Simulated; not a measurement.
# H4Ti2Fe2Hg, PBE +U: a self-consistent calculation at fixed positions

Program: an electronic-structure code (development build), plane waves with its own PAW datasets. The cell is a crystal's, with a point defect. It was generated, and needn't be a real material.

## Input

Lengths are in Å, energies in eV and positions fractional. Keys for the starting density, mixing and convergence are left out.

```yaml
crystal:
  lattice:
    - [5.182273, 0.001557, 0.012613]
    - [-0.633023, 5.082865, -0.043969]
    - [0.007595, -0.025802, 3.205888]
  atoms:
    - { symbol: H, position: [0.006323, 0.031313, 0.001169] }
    - { symbol: Ti, position: [0.308149, 0.208938, 0.511294], spin: 1.0 }
    - { symbol: Ti, position: [0.760513, 0.7741, 0.49952], spin: 1.0 }
    - { symbol: H, position: [0.507492, 0.0062, 0.063867] }
    - { symbol: H, position: [0.996683, 0.46968, 0.429107] }
    - { symbol: H, position: [0.471234, 0.470893, 0.981232] }
    - { symbol: Fe, position: [0.18165, 0.736564, 0.038644], spin: 4.0 }
    - { symbol: Fe, position: [0.806496, 0.298051, 0.948856], spin: -4.0 }
    - { symbol: Hg, position: [0.702941, 0.229749, 0.455187] }
kpoints:
  mp_grid: { grid: [4, 4, 6], shift: [0.0, 0.5, 0.5] }
magnetization:
  spin_polarized: true
scf:
  occupations: { method: fermi_dirac, width: 0.0109 }
hamiltonian:
  pseudopotentials: { kind: paw }
  xc: pbe
  hubbard:
    projectors: all-electron-ortho-atomic
    sites:
      - { species: Fe, l: d, u: 3.66, j: 0.95 }
      - { species: Ti, l: d, u: 6.06, j: 0.72 }
basis:
  ecutwfc: 420
```

## Result

- Free energy: -27800.7858 eV per cell, -3088.9762 eV per atom (its zero depends on the PAW datasets)
- Energy extrapolated to zero smearing: -27800.7858 eV per cell
- Valence electrons: 80
- k-points at the start of the run: 48
- Spin: collinear
- Total spin moment of the cell: about -3.4 μB

Electrons near each atom are the smooth valence density's integral over a sphere (radii in Å: H 0.66, Ti 1.40, Fe 1.40, Hg 1.40). The spheres may overlap, only waves up to 11 Å⁻¹ are summed, and the values aren't ionic charges. The spin moments are the program's own, from other spheres that don't overlap.

| Atom | Electrons | Spin moment, μB |
|---|---|---|
| H 1 | 0.68 | 0.01 |
| Ti 2 | 11.66 | -1.34 |
| Ti 3 | 11.11 | -1.54 |
| H 4 | 0.67 | 0.00 |
| H 5 | 0.69 | -0.01 |
| H 6 | 0.64 | -0.01 |
| Fe 7 | 15.45 | 2.24 |
| Fe 8 | 21.58 | -1.27 |
| Hg 9 | 23.01 | -0.11 |

Long-wave Fourier components of the smooth valence density, as its integral over the cell times exp(-iG·r), in electrons:

| h k l | d, Å | Re | Im |
|---|---|---|---|
| 1 0 0 | 5.143 | 3.07 | 17.0 |
| 0 1 0 | 5.082 | 0.74 | -16.3 |
| 1 -1 0 | 3.861 | -24.0 | -10.3 |
| 1 1 0 | 3.411 | 16.9 | 6.79 |
| 0 0 1 | 3.205 | -3.67 | -2.63 |
| 0 1 -1 | 2.732 | -10.3 | 12.2 |
| 1 0 1 | 2.724 | 9.99 | -10.1 |
| 1 0 -1 | 2.717 | 14.2 | -11.6 |
| 0 1 1 | 2.692 | -3.79 | 9.70 |
| 2 0 0 | 2.571 | -32.6 | -1.62 |
| 0 2 0 | 2.541 | -38.6 | 0.45 |
| 1 -1 1 | 2.484 | -20.7 | 4.74 |
| 1 -1 -1 | 2.449 | -18.1 | -0.72 |
| 2 -1 0 | 2.418 | -11.6 | -8.38 |

This state isn't known to be the ground state.
